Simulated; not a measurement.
# Se4Tl2Fe2, PBE: a self-consistent calculation at fixed positions

Program: an electronic-structure code (development build), plane waves with its own PAW datasets. The cell matches entry 1524708 of the Crystallography Open Database, at 1.049 times its volume per atom.

## Input

Lengths are in Å, energies in eV and positions fractional. Keys for the starting density, mixing and convergence are left out.

```yaml
crystal:
  lattice:
    - [0.0, 5.577732, 0.0]
    - [6.082166, -2.788866, 0.0]
    - [3.409874, 0.0, -6.368734]
  atoms:
    - { symbol: Se, position: [0.5357, 0.0714, 0.7101] }
    - { symbol: Se, position: [0.4643, 0.9286, 0.2899] }
    - { symbol: Tl, position: [0.1752, 0.3504, 0.3686] }
    - { symbol: Tl, position: [0.8248, 0.6496, 0.6314] }
    - { symbol: Fe, position: [0.2493, 0.0, 0.0] }
    - { symbol: Fe, position: [0.7507, 0.0, 0.0] }
    - { symbol: Se, position: [0.1783, 0.3566, 0.9093] }
    - { symbol: Se, position: [0.8217, 0.6434, 0.0907] }
kpoints:
  mp_grid: { grid: [4, 4, 3], shift: [0.0, 0.5, 0.5] }
magnetization:
  spin_polarized: false
scf:
  occupations: { method: fermi_dirac }
  lower_state_search: "off"
hamiltonian:
  pseudopotentials: { kind: paw }
  xc: pbe
basis:
  ecutwfc: 420
```

## Result

- Free energy: -53727.1849 eV per cell, -6715.8981 eV per atom (its zero depends on the PAW datasets)
- Energy extrapolated to zero smearing: -53727.0609 eV per cell
- Valence electrons: 122
- k-points at the start of the run: 16
- Spin: not polarised

Electrons near each atom are the smooth valence density's integral over a sphere (radii in Å: Se 1.40, Tl 1.40, Fe 1.40). The spheres may overlap, only waves up to 11 Å⁻¹ are summed, and the values aren't ionic charges.

| Atom | Electrons |
|---|---|
| Se 1 | 14.95 |
| Se 2 | 14.95 |
| Tl 3 | 11.12 |
| Tl 4 | 11.12 |
| Fe 5 | 15.70 |
| Fe 6 | 15.70 |
| Se 7 | 14.95 |
| Se 8 | 14.95 |

Long-wave Fourier components of the smooth valence density, as its integral over the cell times exp(-iG·r), in electrons:

| h k l | d, Å | Re | Im |
|---|---|---|---|
| 0 0 1 | 6.369 | 31.7 | 0.00 |
| 0 1 1 | 5.609 | 27.3 | 0.00 |
| 0 1 0 | 5.362 | 24.0 | 0.00 |
| 1 0 0 | 4.948 | -5.60 | 0.00 |
| 1 -1 0 | 4.948 | -5.60 | 0.00 |
| 1 0 1 | 4.399 | 5.22 | 0.00 |
| 1 -1 -1 | 4.399 | 5.22 | 0.00 |
| 0 1 2 | 3.578 | 25.5 | 0.00 |
| 1 0 -1 | 3.551 | 13.8 | 0.00 |
| 1 -1 1 | 3.551 | 13.8 | 0.00 |
| 0 1 -1 | 3.389 | 2.61 | 0.00 |
| 1 1 1 | 3.269 | -19.0 | 0.00 |
| 1 -2 -1 | 3.269 | -19.0 | 0.00 |
| 0 0 2 | 3.184 | 12.0 | 0.00 |

This state isn't known to be the ground state.
